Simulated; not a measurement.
# Ni4As4F14, PBE +U: a self-consistent calculation at fixed positions

Program: an electronic-structure code (development build), plane waves with its own PAW datasets. The cell is a crystal's, with a point defect. It was generated, and needn't be a real material.

## Input

Lengths are in Å, energies in eV and positions fractional. Keys for the starting density, mixing and convergence are left out.

```yaml
crystal:
  lattice:
    - [3.723277, 4.375949, -0.061894]
    - [1.905903, -4.397857, 4.841992]
    - [5.462902, -4.287366, -4.794134]
  atoms:
    - { symbol: Ni, position: [0.317477, 0.593987, 0.095916] }
    - { symbol: Ni, position: [0.304514, 0.092607, 0.593868] }
    - { symbol: Ni, position: [0.673328, 0.9048, 0.406271] }
    - { symbol: Ni, position: [0.676637, 0.412558, 0.912475] }
    - { symbol: As, position: [0.196131, 0.551223, 0.646841] }
    - { symbol: As, position: [0.215218, 0.064518, 0.15103] }
    - { symbol: As, position: [0.797556, 0.94277, 0.846734] }
    - { symbol: F, position: [0.809345, 0.449334, 0.346568] }
    - { symbol: F, position: [0.99248, 0.008838, 0.996909] }
    - { symbol: F, position: [0.012539, 0.491115, 0.510328] }
    - { symbol: F, position: [0.401044, 0.812284, 0.589712] }
    - { symbol: F, position: [0.397758, 0.30675, 0.077487] }
    - { symbol: F, position: [0.60471, 0.681066, 0.920125] }
    - { symbol: F, position: [0.608435, 0.179617, 0.422457] }
    - { symbol: F, position: [0.399646, 0.886991, 0.185305] }
    - { symbol: F, position: [0.406654, 0.382182, 0.675448] }
    - { symbol: F, position: [0.936089, 0.959835, 0.652479] }
    - { symbol: F, position: [0.940924, 0.464201, 0.15873] }
    - { symbol: F, position: [0.601495, 0.620961, 0.319455] }
    - { symbol: F, position: [0.617734, 0.123581, 0.827187] }
    - { symbol: F, position: [0.051742, 0.541711, 0.847063] }
    - { symbol: As, position: [0.059945, 0.047782, 0.346297] }
kpoints:
  mp_grid: { grid: [4, 3, 2], shift: [0.5, 0.0, 0.5] }
magnetization:
  spin_polarized: false
scf:
  occupations: { method: fermi_dirac }
  lower_state_search: "off"
hamiltonian:
  pseudopotentials: { kind: paw }
  xc: pbe
  hubbard:
    projectors: all-electron-ortho-atomic
    sites: [{ species: Ni, l: d, u_eff: 4.18 }]
total_charge: 2
basis:
  ecutwfc: 420
```

## Result

- Free energy: -54077.6335 eV per cell, -2458.0742 eV per atom (its zero depends on the PAW datasets)
- Energy extrapolated to zero smearing: -54077.4137 eV per cell
- Valence electrons: 228
- k-points at the start of the run: 12
- Spin: not polarised

Electrons near each atom are the smooth valence density's integral over a sphere (radii in Å: Ni 1.38, As 1.40, F 0.96). The spheres may overlap, only waves up to 11 Å⁻¹ are summed, and the values aren't ionic charges.

| Atom | Electrons |
|---|---|
| Ni 1 | 17.06 |
| Ni 2 | 17.25 |
| Ni 3 | 17.51 |
| Ni 4 | 17.30 |
| As 5 | 15.79 |
| As 6 | 16.18 |
| As 7 | 15.46 |
| F 8 | 6.48 |
| F 9 | 6.85 |
| F 10 | 6.84 |
| F 11 | 6.76 |
| F 12 | 6.81 |
| F 13 | 6.77 |
| F 14 | 6.59 |
| F 15 | 6.68 |
| F 16 | 6.67 |
| F 17 | 6.75 |
| F 18 | 6.54 |
| F 19 | 6.56 |
| F 20 | 6.71 |
| F 21 | 6.70 |
| As 22 | 15.18 |

Eigenvalues of the Hubbard occupation matrices (for one spin):

- Ni 1 3d: 0.40 0.97 0.98 0.99 1.00
- Ni 2 3d: 0.44 0.95 0.98 0.99 0.99
- Ni 3 3d: 0.41 0.96 0.97 0.98 0.99
- Ni 4 3d: 0.41 0.97 0.99 0.99 0.99

Long-wave Fourier components of the smooth valence density, as its integral over the cell times exp(-iG·r), in electrons:

| h k l | d, Å | Re | Im |
|---|---|---|---|
| 0 0 1 | 8.367 | -0.44 | -0.89 |
| 0 1 0 | 6.410 | 12.0 | -0.83 |
| 1 0 0 | 5.432 | -11.9 | -8.24 |
| 0 1 1 | 5.423 | -22.2 | -10.3 |
| 1 -1 0 | 5.024 | 10.9 | 5.81 |
| 0 1 -1 | 4.808 | -30.3 | 8.83 |
| 1 0 1 | 4.724 | -11.3 | 5.11 |
| 1 0 -1 | 4.404 | 3.19 | 7.48 |
| 1 -1 -1 | 4.359 | 9.41 | 0.60 |
| 1 -1 1 | 4.258 | 10.0 | -10.6 |
| 0 0 2 | 4.184 | 9.38 | -1.08 |
| 0 1 2 | 3.721 | -5.79 | 8.60 |
| 1 1 0 | 3.607 | 1.36 | -0.17 |
| 1 1 1 | 3.468 | -5.84 | -0.88 |

This state isn't known to be the ground state.
